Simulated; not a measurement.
# Pd, a composed functional: a self-consistent calculation at fixed positions

Program: an electronic-structure code (development build), plane waves with its own PAW datasets. The cell is a known structure type with other elements put in, then strained and with its atoms displaced. It was generated, and needn't be a real material.

## Input

Lengths are in Å, energies in eV and positions fractional. Keys for the starting density, mixing and convergence are left out.

```yaml
crystal:
  lattice:
    - [-1.516846, 1.474658, 1.512392]
    - [1.502677, -1.470286, 1.493851]
    - [1.539867, 1.493307, -1.50802]
  atoms:
    - { symbol: Pd, position: [0.94739, 0.96652, 0.992295] }
kpoints:
  mp_grid: { grid: [8, 8, 8], shift: [0.5, 0.5, 0.0] }
magnetization:
  spin_polarized: false
scf:
  occupations: { method: gaussian, width: 0.0776 }
  lower_state_search: "off"
hamiltonian:
  pseudopotentials: { kind: paw }
  xc: { exchange: r2scan, correlation: pbe }
basis:
  ecutwfc: 500
```

## Result

- Free energy: -6985.2314 eV per cell, -6985.2314 eV per atom (its zero depends on the PAW datasets)
- Energy extrapolated to zero smearing: -6985.2298 eV per cell
- Valence electrons: 18
- k-points at the start of the run: 256
- Spin: not polarised

Electrons near each atom are the smooth valence density's integral over a sphere (radii in Å: Pd 1.40). The spheres may overlap, only waves up to 11 Å⁻¹ are summed, and the values aren't ionic charges.

| Atom | Electrons |
|---|---|
| Pd 1 | 17.58 |

Long-wave Fourier components of the smooth valence density, as its integral over the cell times exp(-iG·r), in electrons:

| h k l | d, Å | Re | Im |
|---|---|---|---|
| 1 0 -1 | 2.148 | 7.89 | 2.29 |
| 0 0 1 | 2.141 | 8.17 | 0.40 |
| 0 1 0 | 2.128 | 7.93 | 1.69 |
| 1 0 0 | 2.115 | 7.60 | 2.61 |
| 0 1 -1 | 2.109 | 7.91 | 1.29 |
| 1 -1 0 | 2.108 | 7.95 | 0.96 |
| 1 -1 -1 | 1.521 | 4.39 | 0.32 |
| 1 1 -1 | 1.503 | 3.76 | 2.02 |
| 1 -1 1 | 1.484 | 4.08 | 0.69 |
| 1 0 -2 | 1.244 | 2.28 | 0.54 |
| 0 1 1 | 1.238 | 2.22 | 0.59 |
| 1 1 -2 | 1.233 | 2.04 | 0.97 |
| 2 -1 -1 | 1.232 | 2.08 | 0.89 |
| 2 0 -1 | 1.229 | 1.83 | 1.28 |

This state isn't known to be the ground state.
